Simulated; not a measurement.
# Nd4Ni4, PBE: a self-consistent calculation at fixed positions

Program: an electronic-structure code (development build), plane waves with its own PAW datasets. The cell matches entry 1535732 of the Crystallography Open Database, at 1.003 times its volume per atom.

## Input

Lengths are in Å, energies in eV and positions fractional. Keys for the starting density, mixing and convergence are left out.

```yaml
crystal:
  lattice:
    - [5.38932693, 0.0, 0.0]
    - [0.0, 5.38932693, 0.0]
    - [0.0, 0.0, 7.62253428]
  atoms:
    - { symbol: Nd, position: [0.974, 0.033, 0.25] }
    - { symbol: Nd, position: [0.026, 0.967, 0.75] }
    - { symbol: Nd, position: [0.474, 0.467, 0.75] }
    - { symbol: Nd, position: [0.526, 0.533, 0.25] }
    - { symbol: Ni, position: [0.5, 0.0, 0.0] }
    - { symbol: Ni, position: [0.5, 0.0, 0.5] }
    - { symbol: Ni, position: [0.0, 0.5, 0.0] }
    - { symbol: Ni, position: [0.0, 0.5, 0.5] }
kpoints:
  mp_grid: { grid: [4, 4, 3], shift: [0.5, 0.5, 0.5] }
magnetization:
  spin_polarized: true
scf:
  occupations: { method: gaussian, width: 0.1412 }
hamiltonian:
  pseudopotentials: { kind: paw }
  xc: pbe
basis:
  ecutwfc: 420
```

## Result

- Free energy: -52682.1320 eV per cell, -6585.2665 eV per atom (its zero depends on the PAW datasets)
- Energy extrapolated to zero smearing: -52682.0376 eV per cell
- Valence electrons: 128
- k-points at the start of the run: 24 (the crystal's symmetry wasn't imposed)
- Spin: collinear
- Total spin moment of the cell: about 14.1 μB

Electrons near each atom are the smooth valence density's integral over a sphere (radii in Å: Nd 1.40, Ni 1.38). The spheres may overlap, only waves up to 11 Å⁻¹ are summed, and the values aren't ionic charges. The spin moments are the program's own, from other spheres that don't overlap.

| Atom | Electrons | Spin moment, μB |
|---|---|---|
| Nd 1 | 11.49 | 3.45 |
| Nd 2 | 11.49 | 3.45 |
| Nd 3 | 11.49 | 3.45 |
| Nd 4 | 11.49 | 3.45 |
| Ni 5 | 17.19 | -0.24 |
| Ni 6 | 17.19 | -0.24 |
| Ni 7 | 17.19 | -0.24 |
| Ni 8 | 17.19 | -0.24 |

Long-wave Fourier components of the smooth valence density, as the integral over the cell of the density times exp(-iG·r), in electrons:

| h k l | d, Å | Re | Im |
|---|---|---|---|
| 1 0 1 | 4.401 | 6.14 | 0.00 |
| 1 0 -1 | 4.401 | -6.14 | 0.00 |
| 0 0 2 | 3.811 | 26.5 | 0.00 |
| 1 1 0 | 3.811 | -27.7 | 0.00 |
| 1 -1 0 | 3.811 | -27.7 | 0.00 |
| 1 1 1 | 3.409 | -6.15 | 0.00 |
| 1 1 -1 | 3.409 | 6.15 | 0.00 |
| 1 -1 1 | 3.409 | 6.15 | 0.00 |
| 1 -1 -1 | 3.409 | -6.15 | 0.00 |
| 1 1 2 | 2.695 | -73.5 | 0.00 |
| 1 1 -2 | 2.695 | -73.5 | 0.00 |
| 1 -1 2 | 2.695 | -73.5 | 0.00 |
| 1 -1 -2 | 2.695 | -73.5 | 0.00 |
| 0 2 0 | 2.695 | 72.3 | 0.00 |

This state isn't known to be the ground state. An open f shell has many self-consistent states, and a run often ends in a higher one.
